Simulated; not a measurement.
# KTbS2, a composed functional: a self-consistent calculation at fixed positions

Program: an electronic-structure code (development build), plane waves with its own PAW datasets. The cell is strained, with displaced atoms. It was generated, and needn't be a real material.

## Input

Lengths are in Å, energies in eV and positions fractional. Keys for the starting density, mixing and convergence are left out.

```yaml
crystal:
  lattice:
    - [4.078892, 0.002018, -0.006802]
    - [-2.037698, 3.631242, 0.03561]
    - [-2.051109, 1.276693, 7.362638]
  atoms:
    - { symbol: K, position: [0.009107, 0.98886, 0.991348] }
    - { symbol: Tb, position: [0.531114, 0.552974, 0.493946], spin: 6.0 }
    - { symbol: S, position: [0.247931, 0.750863, 0.69993] }
    - { symbol: S, position: [0.7759, 0.270135, 0.299946] }
kpoints:
  mp_grid: { grid: [5, 5, 3], shift: [0, 0, 0] }
magnetization:
  spin_polarized: true
scf:
  occupations: { method: fermi_dirac }
hamiltonian:
  pseudopotentials: { kind: paw }
  xc: { preset: r2scan0, exx: 0.389 }
basis:
  ecutwfc: 500
```

## Result

- Free energy: -13315.1733 eV per cell, -3328.7933 eV per atom (its zero depends on the PAW datasets)
- Energy extrapolated to zero smearing: -13315.1733 eV per cell
- Valence electrons: 40
- k-points at the start of the run: 38
- Spin: collinear
- Total spin moment of the cell: about 6.0 μB

Electrons near each atom are the smooth valence density's integral over a sphere (radii in Å: K 1.40, Tb 1.40, S 1.32). The spheres may overlap, only waves up to 11 Å⁻¹ are summed, and the values aren't ionic charges. The spin moments are the program's own, from other spheres that don't overlap.

| Atom | Electrons | Spin moment, μB |
|---|---|---|
| K 1 | 7.84 | 0.00 |
| Tb 2 | 16.54 | 6.02 |
| S 3 | 5.42 | -0.03 |
| S 4 | 5.43 | -0.03 |

Long-wave Fourier components of the smooth valence density, as its integral over the cell times exp(-iG·r), in electrons:

| h k l | d, Å | Re | Im |
|---|---|---|---|
| 0 0 1 | 7.348 | -12.4 | -0.20 |
| 0 0 2 | 3.674 | 13.0 | 1.63 |
| 0 1 0 | 3.573 | -6.77 | 4.64 |
| 1 -1 -1 | 3.516 | -5.00 | -2.32 |
| 1 0 0 | 3.516 | -6.11 | 2.10 |
| 0 1 1 | 3.468 | 11.4 | -2.57 |
| 1 0 -1 | 3.380 | 11.3 | -3.03 |
| 1 -1 0 | 3.372 | 11.3 | 1.06 |
| 0 1 -1 | 3.008 | 21.0 | -4.42 |
| 1 -1 -2 | 3.003 | 20.8 | -0.53 |
| 1 0 1 | 2.997 | 21.3 | -2.18 |
| 0 1 2 | 2.828 | -2.80 | 3.45 |
| 1 0 -2 | 2.761 | -3.36 | 1.95 |
| 1 -1 1 | 2.752 | -4.35 | -2.24 |

This state isn't known to be the ground state. A hybrid can settle in a wrong state on a partly filled d or f shell, so these values are doubtful.
